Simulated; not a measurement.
# InGa2Cl6Na, PBE: a self-consistent calculation at fixed positions

Program: an electronic-structure code (development build), plane waves with its own PAW datasets. The cell is a known structure type with other elements put in, at an estimated volume. It was generated, and needn't be a real material.

## Input

Lengths are in Å, energies in eV and positions fractional. Keys for the starting density, mixing and convergence are left out.

```yaml
crystal:
  lattice:
    - [0.0, 4.846457, 4.846457]
    - [4.846457, 0.0, 4.846457]
    - [4.846457, 4.846457, 0.0]
  atoms:
    - { symbol: In, position: [0.5, 0.5, 0.5] }
    - { symbol: Ga, position: [0.25, 0.25, 0.25] }
    - { symbol: Ga, position: [0.75, 0.75, 0.75] }
    - { symbol: Cl, position: [0.73859, 0.26141, 0.26141] }
    - { symbol: Cl, position: [0.26141, 0.73859, 0.26141] }
    - { symbol: Cl, position: [0.26141, 0.73859, 0.73859] }
    - { symbol: Cl, position: [0.73859, 0.26141, 0.73859] }
    - { symbol: Cl, position: [0.26141, 0.26141, 0.73859] }
    - { symbol: Cl, position: [0.73859, 0.73859, 0.26141] }
    - { symbol: Na, position: [0.0, 0.0, 0.0] }
kpoints:
  mp_grid: { grid: [3, 3, 3], shift: [0.0, 0.0, 0.0] }
magnetization:
  spin_polarized: false
scf:
  occupations: { method: fermi_dirac }
  lower_state_search: "off"
hamiltonian:
  pseudopotentials: { kind: paw }
  xc: pbe
basis:
  ecutwfc: 420
```

## Result

- Free energy: -21135.4840 eV per cell, -2113.5484 eV per atom (its zero depends on the PAW datasets)
- Energy extrapolated to zero smearing: -21135.4840 eV per cell
- Valence electrons: 90
- k-points at the start of the run: 4
- Spin: not polarised

Electrons near each atom are the smooth valence density's integral over a sphere (radii in Å: In 1.40, Ga 1.40, Cl 1.28, Na 1.40). The spheres may overlap, only waves up to 11 Å⁻¹ are summed, and the values aren't ionic charges.

| Atom | Electrons |
|---|---|
| In 1 | 12.05 |
| Ga 2 | 11.34 |
| Ga 3 | 11.34 |
| Cl 4 | 6.33 |
| Cl 5 | 6.33 |
| Cl 6 | 6.33 |
| Cl 7 | 6.33 |
| Cl 8 | 6.33 |
| Cl 9 | 6.33 |
| Na 10 | 8.55 |

Long-wave Fourier components of the smooth valence density, as its integral over the cell times exp(-iG·r), in electrons:

| h k l | d, Å | Re | Im |
|---|---|---|---|
| 0 0 1 | 5.596 | -5.18 | 0.00 |
| 0 1 0 | 5.596 | -5.18 | 0.00 |
| 1 0 0 | 5.596 | -5.18 | 0.00 |
| 1 1 1 | 5.596 | -5.18 | 0.00 |
| 0 1 1 | 4.846 | 7.09 | 0.00 |
| 1 0 1 | 4.846 | 7.09 | 0.00 |
| 1 1 0 | 4.846 | 7.09 | 0.00 |
| 0 1 -1 | 3.427 | 26.2 | 0.00 |
| 1 0 -1 | 3.427 | 26.2 | 0.00 |
| 1 1 2 | 3.427 | 26.2 | 0.00 |
| 1 2 1 | 3.427 | 26.2 | 0.00 |
| 1 -1 0 | 3.427 | 26.2 | 0.00 |
| 2 1 1 | 3.427 | 26.2 | 0.00 |
| 0 1 2 | 2.922 | -0.29 | 0.00 |

This state isn't known to be the ground state.
